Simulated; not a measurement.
# Nb3P4S4, r2SCAN: a self-consistent calculation at fixed positions

Program: an electronic-structure code (development build), plane waves with its own PAW datasets. The cell is a crystal's, with a point defect. It was generated, and needn't be a real material.

## Input

Lengths are in Å, energies in eV and positions fractional. Keys for the starting density, mixing and convergence are left out.

```yaml
crystal:
  lattice:
    - [3.53397, -0.058322, 4.779625]
    - [3.583844, 0.008436, -4.815915]
    - [1.748827, 6.004246, -2.449919]
  atoms:
    - { symbol: Nb, position: [0.739063, 0.145695, 0.225246] }
    - { symbol: Nb, position: [0.736289, 0.389031, 0.747002] }
    - { symbol: Nb, position: [0.239618, 0.873898, 0.742993] }
    - { symbol: P, position: [0.37843, 0.139403, 0.979665] }
    - { symbol: P, position: [0.866585, 0.638412, 0.986325] }
    - { symbol: P, position: [0.131549, 0.364872, 0.006093] }
    - { symbol: P, position: [0.620413, 0.864174, 0.006873] }
    - { symbol: S, position: [0.484504, 0.297442, 0.424458] }
    - { symbol: S, position: [0.004288, 0.784776, 0.408043] }
    - { symbol: S, position: [0.989786, 0.207241, 0.572336] }
    - { symbol: S, position: [0.505685, 0.717991, 0.566537] }
kpoints:
  mp_grid: { grid: [3, 4, 3], shift: [0.0, 0.0, 0.5] }
magnetization:
  spin_polarized: false
scf:
  occupations: { method: gaussian, width: 0.0855 }
  lower_state_search: "off"
hamiltonian:
  pseudopotentials: { kind: paw }
  xc: r2scan
total_charge: -2
basis:
  ecutwfc: 500
```

## Result

- Free energy: -20337.6521 eV per cell, -1848.8775 eV per atom (its zero depends on the PAW datasets)
- Energy extrapolated to zero smearing: -20337.6421 eV per cell
- Valence electrons: 85
- k-points at the start of the run: 19
- Spin: not polarised

Electrons near each atom are the smooth valence density's integral over a sphere (radii in Å: Nb 1.40, P 1.39, S 1.32). The spheres may overlap, only waves up to 11 Å⁻¹ are summed, and the values aren't ionic charges.

| Atom | Electrons |
|---|---|
| Nb 1 | 11.42 |
| Nb 2 | 11.49 |
| Nb 3 | 11.31 |
| P 4 | 4.91 |
| P 5 | 4.81 |
| P 6 | 4.69 |
| P 7 | 4.74 |
| S 8 | 5.38 |
| S 9 | 5.34 |
| S 10 | 5.39 |
| S 11 | 5.43 |

Long-wave Fourier components of the smooth valence density, as its integral over the cell times exp(-iG·r), in electrons:

| h k l | d, Å | Re | Im |
|---|---|---|---|
| 0 0 1 | 5.999 | -0.96 | 10.6 |
| 1 0 0 | 5.688 | -1.32 | 10.4 |
| 0 1 0 | 5.188 | 5.36 | -7.19 |
| 0 1 1 | 5.175 | -7.03 | -7.87 |
| 1 -1 -1 | 4.476 | -17.0 | 4.87 |
| 1 -1 0 | 4.433 | -14.2 | -9.10 |
| 1 0 -1 | 4.169 | -8.54 | 1.68 |
| 1 0 1 | 4.087 | 8.12 | 1.84 |
| 1 1 0 | 3.425 | 11.0 | -5.19 |
| 1 1 1 | 3.398 | 10.1 | 6.48 |
| 0 1 -1 | 3.287 | 6.46 | 3.58 |
| 0 1 2 | 3.277 | -5.77 | 2.81 |
| 1 -1 -2 | 3.093 | 5.75 | 5.36 |
| 1 -1 1 | 3.051 | 7.53 | -2.51 |

This state isn't known to be the ground state.
